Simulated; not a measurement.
# O12Tb4H12, PBE: a self-consistent calculation at fixed positions

Program: an electronic-structure code (development build), plane waves with its own PAW datasets. The cell is strained, with displaced atoms. It was generated, and needn't be a real material.

## Input

Lengths are in Å, energies in eV and positions fractional. Keys for the starting density, mixing and convergence are left out.

```yaml
crystal:
  lattice:
    - [6.05309, 0.103165, -0.180204]
    - [-3.040045, 5.193427, 3.692639]
    - [-0.205687, -0.132511, 7.406155]
  atoms:
    - { symbol: O, position: [0.396633, 0.307559, 0.477923] }
    - { symbol: O, position: [0.389736, 0.297698, 0.967097] }
    - { symbol: O, position: [0.089279, 0.407705, 0.170536] }
    - { symbol: O, position: [0.083788, 0.396251, 0.675851] }
    - { symbol: O, position: [0.695031, 0.08771, 0.079863] }
    - { symbol: O, position: [0.686513, 0.092581, 0.584573] }
    - { symbol: O, position: [0.599316, 0.678523, 0.042275] }
    - { symbol: O, position: [0.604633, 0.695548, 0.531558] }
    - { symbol: O, position: [0.900146, 0.604063, 0.317276] }
    - { symbol: O, position: [0.922086, 0.602672, 0.818319] }
    - { symbol: O, position: [0.317839, 0.919302, 0.420172] }
    - { symbol: O, position: [0.312907, 0.931196, 0.899813] }
    - { symbol: Tb, position: [0.333333, 0.672292, 0.277241] }
    - { symbol: Tb, position: [0.329202, 0.667013, 0.800788] }
    - { symbol: Tb, position: [0.669412, 0.33353, 0.208539] }
    - { symbol: Tb, position: [0.658949, 0.331416, 0.708942] }
    - { symbol: H, position: [0.27344, 0.141477, 0.052977] }
    - { symbol: H, position: [0.268994, 0.129078, 0.553711] }
    - { symbol: H, position: [0.138202, 0.265936, 0.23847] }
    - { symbol: H, position: [0.131304, 0.279618, 0.727226] }
    - { symbol: H, position: [0.863183, 0.138923, 0.062974] }
    - { symbol: H, position: [0.861259, 0.131397, 0.559989] }
    - { symbol: H, position: [0.720851, 0.847357, 0.445861] }
    - { symbol: H, position: [0.724999, 0.86376, 0.936171] }
    - { symbol: H, position: [0.853797, 0.718124, 0.264956] }
    - { symbol: H, position: [0.859658, 0.72747, 0.765256] }
    - { symbol: H, position: [0.145926, 0.871959, 0.433983] }
    - { symbol: H, position: [0.138602, 0.864923, 0.941034] }
kpoints:
  mp_grid: { grid: [4, 4, 3], shift: [0.5, 0.0, 0.5] }
magnetization:
  spin_polarized: false
scf:
  occupations: { method: fermi_dirac, width: 0.0738 }
  lower_state_search: "off"
hamiltonian:
  pseudopotentials: { kind: paw }
  xc: pbe
basis:
  ecutwfc: 420
```

## Result

- Free energy: -46770.6051 eV per cell, -1670.3788 eV per atom (its zero depends on the PAW datasets)
- Energy extrapolated to zero smearing: -46769.6698 eV per cell
- Valence electrons: 160
- k-points at the start of the run: 24
- Spin: not polarised

Electrons near each atom are the smooth valence density's integral over a sphere (radii in Å: O 0.95, Tb 1.40, H 0.66). The spheres may overlap, only waves up to 11 Å⁻¹ are summed, and the values aren't ionic charges.

| Atom | Electrons |
|---|---|
| O 1 | 5.85 |
| O 2 | 5.96 |
| O 3 | 5.83 |
| O 4 | 5.94 |
| O 5 | 5.92 |
| O 6 | 5.86 |
| O 7 | 5.84 |
| O 8 | 5.97 |
| O 9 | 5.97 |
| O 10 | 5.84 |
| O 11 | 5.88 |
| O 12 | 5.91 |
| Tb 13 | 16.82 |
| Tb 14 | 16.85 |
| Tb 15 | 16.86 |
| Tb 16 | 16.88 |
| H 17 | 1.35 |
| H 18 | 1.02 |
| H 19 | 0.92 |
| H 20 | 1.34 |
| H 21 | 1.22 |
| H 22 | 1.05 |
| H 23 | 1.41 |
| H 24 | 0.93 |
| H 25 | 1.41 |
| H 26 | 1.00 |
| H 27 | 1.15 |
| H 28 | 1.13 |

Long-wave Fourier components of the smooth valence density, as its integral over the cell times exp(-iG·r), in electrons:

| h k l | d, Å | Re | Im |
|---|---|---|---|
| 0 0 1 | 6.170 | 2.01 | 0.31 |
| 0 1 1 | 5.968 | 0.21 | 2.23 |
| 1 0 0 | 5.326 | -35.3 | -0.42 |
| 0 1 0 | 5.306 | -33.9 | -0.69 |
| 1 -1 0 | 5.180 | -35.2 | -1.67 |
| 1 -1 -1 | 4.814 | -2.28 | 1.98 |
| 1 0 1 | 4.554 | 1.74 | -1.94 |
| 0 1 2 | 3.697 | 0.97 | 0.23 |
| 1 0 -1 | 3.655 | -1.34 | -1.87 |
| 1 -2 -1 | 3.482 | 2.17 | 0.08 |
| 1 1 1 | 3.461 | -0.19 | -0.17 |
| 1 -1 1 | 3.452 | 0.15 | 1.47 |
| 0 1 -1 | 3.236 | -3.00 | -0.10 |
| 0 2 1 | 3.148 | -0.20 | -2.71 |

This state isn't known to be the ground state.
